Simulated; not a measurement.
# N4B2Li6, PBE: a self-consistent calculation at fixed positions

Program: an electronic-structure code (development build), plane waves with its own PAW datasets. The cell matches entry 1511227 of the Crystallography Open Database, at 0.996 times its volume per atom.

## Input

Lengths are in Å, energies in eV and positions fractional. Keys for the starting density, mixing and convergence are left out.

```yaml
crystal:
  lattice:
    - [4.637178, 0.0, 0.0]
    - [0.0, 4.637178, 0.0]
    - [0.0, 0.0, 5.25204]
  atoms:
    - { symbol: "N", position: [0.2038, 0.2038, 0.0] }
    - { symbol: "N", position: [0.2962, 0.7038, 0.5] }
    - { symbol: "N", position: [0.7962, 0.7962, 0.0] }
    - { symbol: "N", position: [0.7038, 0.2962, 0.5] }
    - { symbol: B, position: [0.0, 0.0, 0.0] }
    - { symbol: B, position: [0.5, 0.5, 0.5] }
    - { symbol: Li, position: [0.0, 0.0, 0.5] }
    - { symbol: Li, position: [0.5, 0.5, 0.0] }
    - { symbol: Li, position: [0.0, 0.5, 0.25] }
    - { symbol: Li, position: [0.0, 0.5, 0.75] }
    - { symbol: Li, position: [0.5, 0.0, 0.25] }
    - { symbol: Li, position: [0.5, 0.0, 0.75] }
kpoints:
  mp_grid: { grid: [4, 4, 4], shift: [0.5, 0.5, 0.0] }
magnetization:
  spin_polarized: false
scf:
  occupations: { method: cold, width: 0.0459 }
  lower_state_search: "off"
hamiltonian:
  pseudopotentials: { kind: paw }
  xc: pbe
basis:
  ecutwfc: 420
```

## Result

- Free energy: -3086.0178 eV per cell, -257.1681 eV per atom (its zero depends on the PAW datasets)
- Energy extrapolated to zero smearing: -3086.0178 eV per cell
- Valence electrons: 44
- k-points at the start of the run: 9
- Spin: not polarised

Electrons near each atom are the smooth valence density's integral over a sphere (radii in Å: N 1.02, B 1.15, Li 1.40). The spheres may overlap, only waves up to 11 Å⁻¹ are summed, and the values aren't ionic charges.

| Atom | Electrons |
|---|---|
| N 1 | 5.14 |
| N 2 | 5.14 |
| N 3 | 5.14 |
| N 4 | 5.14 |
| B 5 | 4.47 |
| B 6 | 4.47 |
| Li 7 | 3.28 |
| Li 8 | 3.28 |
| Li 9 | 3.31 |
| Li 10 | 3.31 |
| Li 11 | 3.31 |
| Li 12 | 3.31 |

Long-wave Fourier components of the smooth valence density, as the integral over the cell of the density times exp(-iG·r), in electrons:

| h k l | d, Å | Re | Im |
|---|---|---|---|
| 0 1 1 | 3.476 | 3.61 | 0.00 |
| 0 1 -1 | 3.476 | 3.61 | 0.00 |
| 1 0 1 | 3.476 | 3.61 | 0.00 |
| 1 0 -1 | 3.476 | 3.61 | 0.00 |
| 1 1 1 | 2.781 | -12.3 | 0.00 |
| 1 1 -1 | 2.781 | -12.3 | 0.00 |
| 1 -1 1 | 2.781 | 12.3 | 0.00 |
| 1 -1 -1 | 2.781 | 12.3 | 0.00 |
| 0 0 2 | 2.626 | 10.9 | 0.00 |
| 0 2 0 | 2.319 | 2.48 | 0.00 |
| 2 0 0 | 2.319 | 2.48 | 0.00 |
| 1 2 0 | 2.074 | -4.65 | 0.00 |
| 1 -2 0 | 2.074 | 4.65 | 0.00 |
| 2 1 0 | 2.074 | -4.65 | 0.00 |

This state isn't known to be the ground state.
